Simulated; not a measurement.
# C8Pt3Sr2, r2SCAN: a self-consistent calculation at fixed positions

Program: an electronic-structure code (development build), plane waves with its own PAW datasets. The cell is a known structure type with other elements put in, at an estimated volume. It was generated, and needn't be a real material.

## Input

Lengths are in Å, energies in eV and positions fractional. Keys for the starting density, mixing and convergence are left out.

```yaml
crystal:
  lattice:
    - [3.164587, 5.481223, 0.0]
    - [-3.164587, 5.481223, 0.0]
    - [0.0, -3.654148, 5.245033]
  atoms:
    - { symbol: C, position: [0.886, 0.44, 0.212] }
    - { symbol: C, position: [0.886, 0.886, 0.212] }
    - { symbol: C, position: [0.44, 0.886, 0.212] }
    - { symbol: C, position: [0.114, 0.56, 0.788] }
    - { symbol: C, position: [0.56, 0.114, 0.788] }
    - { symbol: C, position: [0.114, 0.114, 0.788] }
    - { symbol: C, position: [0.397, 0.397, 0.191] }
    - { symbol: C, position: [0.603, 0.603, 0.809] }
    - { symbol: Pt, position: [0.5, 0.5, 0.0] }
    - { symbol: Pt, position: [0.0, 0.5, 0.0] }
    - { symbol: Pt, position: [0.5, 0.0, 0.0] }
    - { symbol: Sr, position: [0.145, 0.145, 0.435] }
    - { symbol: Sr, position: [0.855, 0.855, 0.565] }
kpoints:
  mp_grid: { grid: [4, 4, 4], shift: [0.0, 0.0, 0.0] }
magnetization:
  spin_polarized: false
scf:
  occupations: { method: fermi_dirac, width: 0.0536 }
  lower_state_search: "off"
hamiltonian:
  pseudopotentials: { kind: paw }
  xc: r2scan
basis:
  ecutwfc: 500
```

## Result

- Free energy: -46707.2299 eV per cell, -3592.8638 eV per atom (its zero depends on the PAW datasets)
- Energy extrapolated to zero smearing: -46707.1870 eV per cell
- Valence electrons: 106
- k-points at the start of the run: 13
- Spin: not polarised

Electrons near each atom are the smooth valence density's integral over a sphere (radii in Å: C 1.06, Pt 1.40, Sr 1.40). The spheres may overlap, only waves up to 11 Å⁻¹ are summed, and the values aren't ionic charges.

| Atom | Electrons |
|---|---|
| C 1 | 3.67 |
| C 2 | 3.67 |
| C 3 | 3.67 |
| C 4 | 3.67 |
| C 5 | 3.67 |
| C 6 | 3.67 |
| C 7 | 3.60 |
| C 8 | 3.60 |
| Pt 9 | 17.69 |
| Pt 10 | 17.69 |
| Pt 11 | 17.69 |
| Sr 12 | 8.47 |
| Sr 13 | 8.47 |

Long-wave Fourier components of the smooth valence density, as its integral over the cell times exp(-iG·r), in electrons:

| h k l | d, Å | Re | Im |
|---|---|---|---|
| 0 0 1 | 5.245 | 38.1 | 0.00 |
| 1 1 -1 | 5.176 | -7.21 | 0.00 |
| 0 1 0 | 5.176 | -7.21 | 0.00 |
| 1 0 0 | 5.176 | -7.21 | 0.00 |
| 0 1 -1 | 4.497 | -20.6 | 0.00 |
| 1 0 -1 | 4.497 | -20.6 | 0.00 |
| 1 1 0 | 4.497 | -20.6 | 0.00 |
| 1 1 -2 | 3.196 | -19.2 | 0.00 |
| 0 1 1 | 3.196 | -19.2 | 0.00 |
| 1 0 1 | 3.196 | -19.2 | 0.00 |
| 1 2 -1 | 3.165 | -1.03 | 0.00 |
| 2 1 -1 | 3.165 | -1.03 | 0.00 |
| 1 -1 0 | 3.165 | -1.03 | 0.00 |
| 0 1 -2 | 2.729 | -10.8 | 0.00 |

This state isn't known to be the ground state.
